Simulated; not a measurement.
# Cs3NaS2O8, RPBE: a self-consistent calculation at fixed positions

Program: an electronic-structure code (development build), plane waves with its own PAW datasets. The cell is a known structure type with other elements put in, at an estimated volume. It was generated, and needn't be a real material.

## Input

Lengths are in Å, energies in eV and positions fractional. Keys for the starting density, mixing and convergence are left out.

```yaml
crystal:
  lattice:
    - [2.924445, 5.065287, 0.0]
    - [-2.924445, 5.065287, 0.0]
    - [0.0, 0.0, 7.526195]
  atoms:
    - { symbol: Cs, position: [0.0, 0.0, 0.0] }
    - { symbol: Na, position: [0.0, 0.0, 0.5] }
    - { symbol: Cs, position: [0.66667, 0.66666, 0.6831] }
    - { symbol: Cs, position: [0.33333, 0.33334, 0.3169] }
    - { symbol: S, position: [0.66667, 0.66666, 0.2338] }
    - { symbol: S, position: [0.33333, 0.33334, 0.7662] }
    - { symbol: O, position: [0.66667, 0.66666, 0.0316] }
    - { symbol: O, position: [0.33333, 0.33334, 0.9684] }
    - { symbol: O, position: [0.8073, 0.3854, 0.3018] }
    - { symbol: O, position: [0.8073, 0.8073, 0.3018] }
    - { symbol: O, position: [0.3854, 0.8073, 0.3018] }
    - { symbol: O, position: [0.1927, 0.6146, 0.6982] }
    - { symbol: O, position: [0.6146, 0.1927, 0.6982] }
    - { symbol: O, position: [0.1927, 0.1927, 0.6982] }
kpoints:
  mp_grid: { grid: [4, 4, 3], shift: [0.0, 0.0, 0.0] }
magnetization:
  spin_polarized: false
scf:
  occupations: { method: fermi_dirac }
  lower_state_search: "off"
hamiltonian:
  pseudopotentials: { kind: paw }
  xc: rpbe
basis:
  ecutwfc: 420
```

## Result

- Free energy: -24898.6062 eV per cell, -1778.4719 eV per atom (its zero depends on the PAW datasets)
- Energy extrapolated to zero smearing: -24898.6062 eV per cell
- Valence electrons: 96
- k-points at the start of the run: 9
- Spin: not polarised

Electrons near each atom are the smooth valence density's integral over a sphere (radii in Å: Cs 1.40, Na 1.40, S 1.32, O 0.95). The spheres may overlap, only waves up to 11 Å⁻¹ are summed, and the values aren't ionic charges.

| Atom | Electrons |
|---|---|
| Cs 1 | 6.75 |
| Na 2 | 8.25 |
| Cs 3 | 6.80 |
| Cs 4 | 6.80 |
| S 5 | 9.52 |
| S 6 | 9.52 |
| O 7 | 5.88 |
| O 8 | 5.88 |
| O 9 | 5.92 |
| O 10 | 5.92 |
| O 11 | 5.92 |
| O 12 | 5.92 |
| O 13 | 5.92 |
| O 14 | 5.92 |

Long-wave Fourier components of the smooth valence density, as its integral over the cell times exp(-iG·r), in electrons:

| h k l | d, Å | Re | Im |
|---|---|---|---|
| 0 0 1 | 7.526 | -5.69 | 0.00 |
| 0 1 0 | 5.065 | -2.41 | 0.00 |
| 1 1 0 | 5.065 | -2.41 | 0.00 |
| 1 0 0 | 5.065 | -2.41 | 0.00 |
| 0 1 1 | 4.202 | 6.28 | 0.00 |
| 0 1 -1 | 4.202 | -17.7 | 0.00 |
| 1 1 1 | 4.202 | -17.7 | 0.00 |
| 1 1 -1 | 4.202 | 6.28 | 0.00 |
| 1 0 1 | 4.202 | 6.28 | 0.00 |
| 1 0 -1 | 4.202 | -17.7 | 0.00 |
| 0 0 2 | 3.763 | -15.1 | 0.00 |
| 0 1 2 | 3.021 | 11.2 | 0.00 |
| 0 1 -2 | 3.021 | 8.93 | 0.00 |
| 1 0 2 | 3.021 | 11.2 | 0.00 |

This state isn't known to be the ground state.
